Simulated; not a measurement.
# Cu2O4Cs2, a composed functional: a self-consistent calculation at fixed positions

Program: an electronic-structure code (development build), plane waves with its own PAW datasets. The cell is a slab in vacuum. It was generated, and needn't be a real material.

## Input

Lengths are in Å, energies in eV and positions fractional. Keys for the starting density, mixing and convergence are left out.

```yaml
crystal:
  lattice:
    - [6.66083, 0.0, 0.0]
    - [0.038832, 5.487755, 0.0]
    - [0.0, 0.0, 13.065064]
  atoms:
    - { symbol: Cu, position: [0.301894, 0.773146, 0.349914] }
    - { symbol: Cu, position: [0.278219, 0.254734, 0.354082] }
    - { symbol: O, position: [0.809555, 0.986749, 0.019409] }
    - { symbol: O, position: [0.469359, 0.491435, 0.316324] }
    - { symbol: O, position: [0.462042, 0.993563, 0.310814] }
    - { symbol: O, position: [0.812113, 0.491225, 0.01548] }
    - { symbol: Cs, position: [0.43594, 0.755604, 0.098962] }
    - { symbol: Cs, position: [0.851227, 0.265015, 0.241446] }
kpoints:
  mp_grid: { grid: [3, 4, 1], shift: [0.0, 0.5, 0.0] }
magnetization:
  spin_polarized: false
scf:
  occupations: { method: fermi_dirac }
  lower_state_search: "off"
hamiltonian:
  pseudopotentials: { kind: paw }
  xc: { exchange: { rpbe: 0.87, b88: 0.13 }, correlation: pbe }
basis:
  ecutwfc: 420
```

## Result

- Free energy: -26891.6001 eV per cell, -3361.4500 eV per atom (its zero depends on the PAW datasets)
- Energy extrapolated to zero smearing: -26891.4082 eV per cell
- Valence electrons: 80
- k-points at the start of the run: 6
- Spin: not polarised

Electrons near each atom are the smooth valence density's integral over a sphere (radii in Å: Cu 1.40, O 0.95, Cs 1.40). The spheres may overlap, only waves up to 11 Å⁻¹ are summed, and the values aren't ionic charges.

| Atom | Electrons |
|---|---|
| Cu 1 | 19.08 |
| Cu 2 | 18.59 |
| O 3 | 5.19 |
| O 4 | 5.51 |
| O 5 | 5.61 |
| O 6 | 5.18 |
| Cs 7 | 6.70 |
| Cs 8 | 6.69 |

Long-wave Fourier components of the smooth valence density, as its integral over the cell times exp(-iG·r), in electrons:

| h k l | d, Å | Re | Im |
|---|---|---|---|
| 0 0 1 | 13.065 | -7.70 | -55.2 |
| 1 0 0 | 6.661 | -18.1 | -23.0 |
| 0 0 2 | 6.532 | -11.5 | 32.6 |
| 1 0 1 | 5.934 | -15.2 | 46.4 |
| 1 0 -1 | 5.934 | 33.7 | 13.3 |
| 0 1 0 | 5.488 | 1.62 | -0.09 |
| 0 1 1 | 5.060 | -3.18 | 3.72 |
| 0 1 -1 | 5.060 | 1.46 | 6.47 |
| 1 0 2 | 4.664 | 42.0 | 3.66 |
| 1 0 -2 | 4.664 | -24.1 | 27.6 |
| 0 0 3 | 4.355 | 48.4 | -10.6 |
| 1 1 0 | 4.250 | 3.96 | -12.2 |
| 1 -1 0 | 4.221 | -6.12 | 7.26 |
| 0 1 2 | 4.202 | 4.37 | 7.11 |

This state isn't known to be the ground state.
